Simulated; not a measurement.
# Sr2Al2H8, a composed functional: a self-consistent calculation at fixed positions

Program: an electronic-structure code (development build), plane waves with its own PAW datasets. The cell is a known structure type with other elements put in, at an estimated volume. It was generated, and needn't be a real material.

## Input

Lengths are in Å, energies in eV and positions fractional. Keys for the starting density, mixing and convergence are left out.

```yaml
crystal:
  lattice:
    - [0.0, 5.077828, 0.0]
    - [5.077828, 0.0, 0.0]
    - [2.538914, 2.538914, -5.550918]
  atoms:
    - { symbol: Sr, position: [0.375, 0.125, 0.75] }
    - { symbol: Sr, position: [0.625, 0.875, 0.25] }
    - { symbol: Al, position: [0.875, 0.625, 0.75] }
    - { symbol: Al, position: [0.125, 0.375, 0.25] }
    - { symbol: H, position: [0.6367, 0.3026, 0.92] }
    - { symbol: H, position: [0.8026, 0.4433, 0.42] }
    - { symbol: H, position: [0.9433, 0.7774, 0.92] }
    - { symbol: H, position: [0.2774, 0.1367, 0.42] }
    - { symbol: H, position: [0.3633, 0.6974, 0.08] }
    - { symbol: H, position: [0.1974, 0.5567, 0.58] }
    - { symbol: H, position: [0.0567, 0.2226, 0.08] }
    - { symbol: H, position: [0.7226, 0.8633, 0.58] }
kpoints:
  mp_grid: { grid: [4, 4, 3], shift: [0.5, 0.5, 0.0] }
magnetization:
  spin_polarized: false
scf:
  occupations: { method: fermi_dirac, width: 0.0286 }
  lower_state_search: "off"
hamiltonian:
  pseudopotentials: { kind: paw }
  xc: { exchange: slater, correlation: pbe }
basis:
  ecutwfc: 420
```

## Result

- Free energy: -7924.3998 eV per cell, -660.3666 eV per atom (its zero depends on the PAW datasets)
- Energy extrapolated to zero smearing: -7924.3971 eV per cell
- Valence electrons: 34
- k-points at the start of the run: 24
- Spin: not polarised

Electrons near each atom are the smooth valence density's integral over a sphere (radii in Å: Sr 1.40, Al 1.40, H 0.66). The spheres may overlap, only waves up to 11 Å⁻¹ are summed, and the values aren't ionic charges.

| Atom | Electrons |
|---|---|
| Sr 1 | 8.15 |
| Sr 2 | 8.15 |
| Al 3 | 2.24 |
| Al 4 | 2.24 |
| H 5 | 0.63 |
| H 6 | 0.63 |
| H 7 | 0.63 |
| H 8 | 0.63 |
| H 9 | 0.63 |
| H 10 | 0.63 |
| H 11 | 0.63 |
| H 12 | 0.63 |

Long-wave Fourier components of the smooth valence density, as its integral over the cell times exp(-iG·r), in electrons:

| h k l | d, Å | Re | Im |
|---|---|---|---|
| 0 1 0 | 4.618 | 6.88 | 0.00 |
| 0 1 1 | 4.618 | 6.88 | 0.00 |
| 1 0 0 | 4.618 | -6.88 | 0.00 |
| 1 0 1 | 4.618 | 6.88 | 0.00 |
| 1 1 0 | 3.015 | -10.3 | 0.00 |
| 1 1 2 | 3.015 | 10.2 | 0.00 |
| 1 -1 1 | 3.015 | 10.3 | 0.00 |
| 1 -1 -1 | 3.015 | -10.2 | 0.00 |
| 0 1 2 | 2.991 | -4.97 | 0.00 |
| 0 1 -1 | 2.991 | -4.96 | 0.00 |
| 1 0 2 | 2.991 | 4.97 | 0.00 |
| 1 0 -1 | 2.991 | -4.96 | 0.00 |
| 0 0 2 | 2.776 | -6.31 | 0.00 |
| 0 2 1 | 2.539 | 4.53 | 0.00 |

This state isn't known to be the ground state.
